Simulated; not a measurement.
# Lu, a composed functional: a self-consistent calculation at fixed positions

Program: an electronic-structure code (development build), plane waves with its own PAW datasets. The system is an isolated atom, molecule or cluster in a periodic box.

## Input

Lengths are in Å, energies in eV and positions fractional. Keys for the starting density, mixing and convergence are left out.

```yaml
crystal:
  lattice:
    - [8.33267, 0.0, 0.0]
    - [0.0, 8.33267, 0.0]
    - [0.0, 0.0, 8.33267]
  atoms:
    - { symbol: Lu, position: [0.5, 0.5, 0.5], spin: 1.0 }
kpoints:
  mp_grid: { grid: [1, 1, 1], shift: [0.0, 0.0, 0.0] }
magnetization:
  spin_polarized: true
scf:
  occupations: { method: fermi_dirac, width: 0.0912 }
hamiltonian:
  pseudopotentials: { kind: paw }
  xc: { exchange: r2scan, correlation: pbe }
basis:
  ecutwfc: 500
```

## Result

- Free energy: -14736.9361 eV per cell, -14736.9361 eV per atom (its zero depends on the PAW datasets)
- Energy extrapolated to zero smearing: -14736.9355 eV per cell
- Valence electrons: 25
- k-points at the start of the run: 1 (the crystal's symmetry wasn't imposed)
- Spin: collinear
- Total spin moment of the cell: about 1.0 μB

Electrons near each atom are the smooth valence density's integral over a sphere (radii in Å: Lu 1.40). The spheres may overlap, only waves up to 11 Å⁻¹ are summed, and the values aren't ionic charges. The spin moments are the program's own, from other spheres that don't overlap.

| Atom | Electrons | Spin moment, μB |
|---|---|---|
| Lu 1 | 22.71 | 0.99 |

Long-wave Fourier components of the smooth valence density, as its integral over the cell times exp(-iG·r), in electrons:

| h k l | d, Å | Re | Im |
|---|---|---|---|
| 0 0 1 | 8.333 | -23.3 | 0.00 |
| 0 1 0 | 8.333 | -23.3 | 0.00 |
| 1 0 0 | 8.333 | -23.4 | 0.00 |
| 0 1 1 | 5.892 | 21.9 | 0.00 |
| 0 1 -1 | 5.892 | 21.9 | 0.00 |
| 1 0 1 | 5.892 | 22.0 | 0.00 |
| 1 0 -1 | 5.892 | 22.0 | 0.00 |
| 1 1 0 | 5.892 | 22.0 | 0.00 |
| 1 -1 0 | 5.892 | 22.0 | 0.00 |
| 1 1 1 | 4.811 | -20.8 | 0.00 |
| 1 1 -1 | 4.811 | -20.8 | 0.00 |
| 1 -1 1 | 4.811 | -20.8 | 0.00 |
| 1 -1 -1 | 4.811 | -20.8 | 0.00 |
| 0 0 2 | 4.166 | 20.0 | 0.00 |

This state isn't known to be the ground state.
